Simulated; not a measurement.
# Rh2LuSi2, a composed functional: a self-consistent calculation at fixed positions

Program: an electronic-structure code (development build), plane waves with its own PAW datasets. The cell is disordered. It was generated, and needn't be a real material.

## Input

Lengths are in Å, energies in eV and positions fractional. Keys for the starting density, mixing and convergence are left out.

```yaml
crystal:
  lattice:
    - [4.354853, -0.282783, -0.768994]
    - [-0.209659, 4.160991, 0.485112]
    - [-0.612771, -0.350743, 4.798177]
  atoms:
    - { symbol: Rh, position: [0.062854, 0.787913, 0.722826] }
    - { symbol: Rh, position: [0.903685, 0.24826, 0.960982] }
    - { symbol: Lu, position: [0.497052, 0.076986, 0.322861] }
    - { symbol: Si, position: [0.510621, 0.559786, 0.669891] }
    - { symbol: Si, position: [0.915815, 0.73427, 0.207033] }
kpoints:
  mp_grid: { grid: [4, 4, 4], shift: [0.5, 0.0, 0.0] }
magnetization:
  spin_polarized: false
scf:
  occupations: { method: gaussian, width: 0.124 }
  lower_state_search: "off"
hamiltonian:
  pseudopotentials: { kind: paw }
  xc: { exchange: r2scan, correlation: pbesol }
basis:
  ecutwfc: 500
```

## Result

- Free energy: -28885.8013 eV per cell, -5777.1603 eV per atom (its zero depends on the PAW datasets)
- Energy extrapolated to zero smearing: -28885.7868 eV per cell
- Valence electrons: 67
- k-points at the start of the run: 32
- Spin: not polarised

Electrons near each atom are the smooth valence density's integral over a sphere (radii in Å: Rh 1.40, Lu 1.40, Si 1.40). The spheres may overlap, only waves up to 11 Å⁻¹ are summed, and the values aren't ionic charges.

| Atom | Electrons |
|---|---|
| Rh 1 | 16.57 |
| Rh 2 | 16.60 |
| Lu 3 | 23.07 |
| Si 4 | 3.63 |
| Si 5 | 3.77 |

Long-wave Fourier components of the smooth valence density, as its integral over the cell times exp(-iG·r), in electrons:

| h k l | d, Å | Re | Im |
|---|---|---|---|
| 0 0 1 | 4.639 | 1.37 | -1.87 |
| 1 0 0 | 4.207 | 2.82 | 3.31 |
| 0 1 0 | 4.157 | 18.9 | -6.91 |
| 1 0 -1 | 3.689 | 14.2 | -19.9 |
| 1 -1 0 | 3.159 | -21.9 | -11.0 |
| 0 1 1 | 3.113 | -21.2 | -21.2 |
| 0 1 -1 | 3.079 | 7.73 | 3.30 |
| 1 -1 -1 | 2.935 | 0.95 | 2.84 |
| 1 1 0 | 2.789 | -2.62 | 7.64 |
| 1 0 1 | 2.748 | 16.6 | 30.5 |
| 1 1 -1 | 2.611 | 8.78 | -31.8 |
| 1 -1 1 | 2.375 | 0.92 | 20.4 |
| 1 0 -2 | 2.335 | 10.4 | 17.9 |
| 0 0 2 | 2.320 | -9.64 | 11.9 |

This state isn't known to be the ground state.
